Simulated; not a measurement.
# Te4Be4K4, r2SCAN: a self-consistent calculation at fixed positions

Program: an electronic-structure code (development build), plane waves with its own PAW datasets. The cell is a known structure type with other elements put in, at an estimated volume. It was generated, and needn't be a real material.

## Input

Lengths are in Å, energies in eV and positions fractional. Keys for the starting density, mixing and convergence are left out.

```yaml
crystal:
  lattice:
    - [7.865452, 0.0, 0.0]
    - [0.0, 4.698981, 0.0]
    - [0.0, 0.0, 8.439046]
  atoms:
    - { symbol: Te, position: [0.2214, 0.25, 0.3956] }
    - { symbol: Te, position: [0.2786, 0.75, 0.8956] }
    - { symbol: Te, position: [0.7214, 0.25, 0.1044] }
    - { symbol: Te, position: [0.7786, 0.75, 0.6044] }
    - { symbol: Be, position: [0.353, 0.25, 0.0757] }
    - { symbol: Be, position: [0.147, 0.75, 0.5757] }
    - { symbol: Be, position: [0.853, 0.25, 0.4243] }
    - { symbol: Be, position: [0.647, 0.75, 0.9243] }
    - { symbol: K, position: [0.4867, 0.25, 0.6847] }
    - { symbol: K, position: [0.0133, 0.75, 0.1847] }
    - { symbol: K, position: [0.9867, 0.25, 0.8153] }
    - { symbol: K, position: [0.5133, 0.75, 0.3153] }
kpoints:
  mp_grid: { grid: [3, 4, 2], shift: [0.0, 0.5, 0.5] }
magnetization:
  spin_polarized: false
scf:
  occupations: { method: fermi_dirac }
  lower_state_search: "off"
hamiltonian:
  pseudopotentials: { kind: paw }
  xc: r2scan
basis:
  ecutwfc: 500
```

## Result

- Free energy: -34522.5716 eV per cell, -2876.8810 eV per atom (its zero depends on the PAW datasets)
- Energy extrapolated to zero smearing: -34522.4778 eV per cell
- Valence electrons: 108
- k-points at the start of the run: 4
- Spin: not polarised

Electrons near each atom are the smooth valence density's integral over a sphere (radii in Å: Te 1.40, Be 1.31, K 1.40). The spheres may overlap, only waves up to 11 Å⁻¹ are summed, and the values aren't ionic charges.

| Atom | Electrons |
|---|---|
| Te 1 | 14.13 |
| Te 2 | 14.13 |
| Te 3 | 14.13 |
| Te 4 | 14.13 |
| Be 5 | 1.31 |
| Be 6 | 1.31 |
| Be 7 | 1.31 |
| Be 8 | 1.31 |
| K 9 | 7.90 |
| K 10 | 7.90 |
| K 11 | 7.90 |
| K 12 | 7.90 |

Long-wave Fourier components of the smooth valence density, as its integral over the cell times exp(-iG·r), in electrons:

| h k l | d, Å | Re | Im |
|---|---|---|---|
| 1 0 1 | 5.754 | 1.07 | 0.00 |
| 1 0 -1 | 5.754 | 1.07 | 0.00 |
| 0 0 2 | 4.220 | -3.13 | 0.00 |
| 0 1 1 | 4.106 | -7.41 | 0.00 |
| 0 1 -1 | 4.106 | 7.41 | 0.00 |
| 2 0 0 | 3.933 | -19.9 | 0.00 |
| 1 0 2 | 3.718 | 38.5 | 0.00 |
| 1 0 -2 | 3.718 | -38.5 | 0.00 |
| 1 1 1 | 3.639 | 32.8 | 0.00 |
| 1 1 -1 | 3.639 | 32.8 | 0.00 |
| 1 -1 1 | 3.639 | -32.8 | 0.00 |
| 1 -1 -1 | 3.639 | -32.8 | 0.00 |
| 2 0 1 | 3.565 | -11.5 | 0.00 |
| 2 0 -1 | 3.565 | 11.5 | 0.00 |

This state isn't known to be the ground state.
